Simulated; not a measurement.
# Ti2Sb4, revPBE: a self-consistent calculation at fixed positions

Program: an electronic-structure code (development build), plane waves with its own PAW datasets. The cell is a known structure type with other elements put in, at an estimated volume. It was generated, and needn't be a real material.

## Input

Lengths are in Å, energies in eV and positions fractional. Keys for the starting density, mixing and convergence are left out.

```yaml
crystal:
  lattice:
    - [6.00664804, 0.0, 0.0]
    - [0.0, 6.7324547, 0.0]
    - [0.0, 0.0, 3.29259614]
  atoms:
    - { symbol: Ti, position: [0.0, 0.0, 0.0] }
    - { symbol: Ti, position: [0.5, 0.5, 0.5] }
    - { symbol: Sb, position: [0.1881, 0.3565, 0.0095] }
    - { symbol: Sb, position: [0.8119, 0.6435, 0.0095] }
    - { symbol: Sb, position: [0.3119, 0.8565, 0.5095] }
    - { symbol: Sb, position: [0.6881, 0.1435, 0.5095] }
kpoints:
  mp_grid: { grid: [3, 3, 6], shift: [0.5, 0.5, 0.5] }
magnetization:
  spin_polarized: false
scf:
  occupations: { method: cold, width: 0.0764 }
  lower_state_search: "off"
hamiltonian:
  pseudopotentials: { kind: paw }
  xc: revpbe
basis:
  ecutwfc: 420
```

## Result

- Free energy: -30967.8439 eV per cell, -5161.3073 eV per atom (its zero depends on the PAW datasets)
- Energy extrapolated to zero smearing: -30967.8437 eV per cell
- Valence electrons: 84
- k-points at the start of the run: 12
- Spin: not polarised

Electrons near each atom are the smooth valence density's integral over a sphere (radii in Å: Ti 1.40, Sb 1.40). The spheres may overlap, only waves up to 11 Å⁻¹ are summed, and the values aren't ionic charges.

| Atom | Electrons |
|---|---|
| Ti 1 | 11.15 |
| Ti 2 | 11.15 |
| Sb 3 | 13.26 |
| Sb 4 | 13.26 |
| Sb 5 | 13.26 |
| Sb 6 | 13.26 |

Long-wave Fourier components of the smooth valence density, as its integral over the cell times exp(-iG·r), in electrons:

| h k l | d, Å | Re | Im |
|---|---|---|---|
| 1 1 0 | 4.482 | 7.94 | 0.00 |
| 1 -1 0 | 4.482 | 7.94 | 0.00 |
| 0 2 0 | 3.366 | 6.97 | 0.00 |
| 2 0 0 | 3.003 | -10.8 | 0.00 |
| 0 1 1 | 2.958 | -7.28 | 1.31 |
| 0 1 -1 | 2.958 | -7.28 | -1.31 |
| 1 2 0 | 2.937 | 31.4 | 0.00 |
| 1 -2 0 | 2.937 | -31.4 | 0.00 |
| 1 0 1 | 2.887 | 27.2 | -0.77 |
| 1 0 -1 | 2.887 | 27.2 | 0.77 |
| 2 1 0 | 2.743 | -18.1 | 0.00 |
| 2 -1 0 | 2.743 | 18.1 | 0.00 |
| 1 1 1 | 2.654 | -23.0 | 1.38 |
| 1 1 -1 | 2.654 | -23.0 | -1.38 |

This state isn't known to be the ground state.
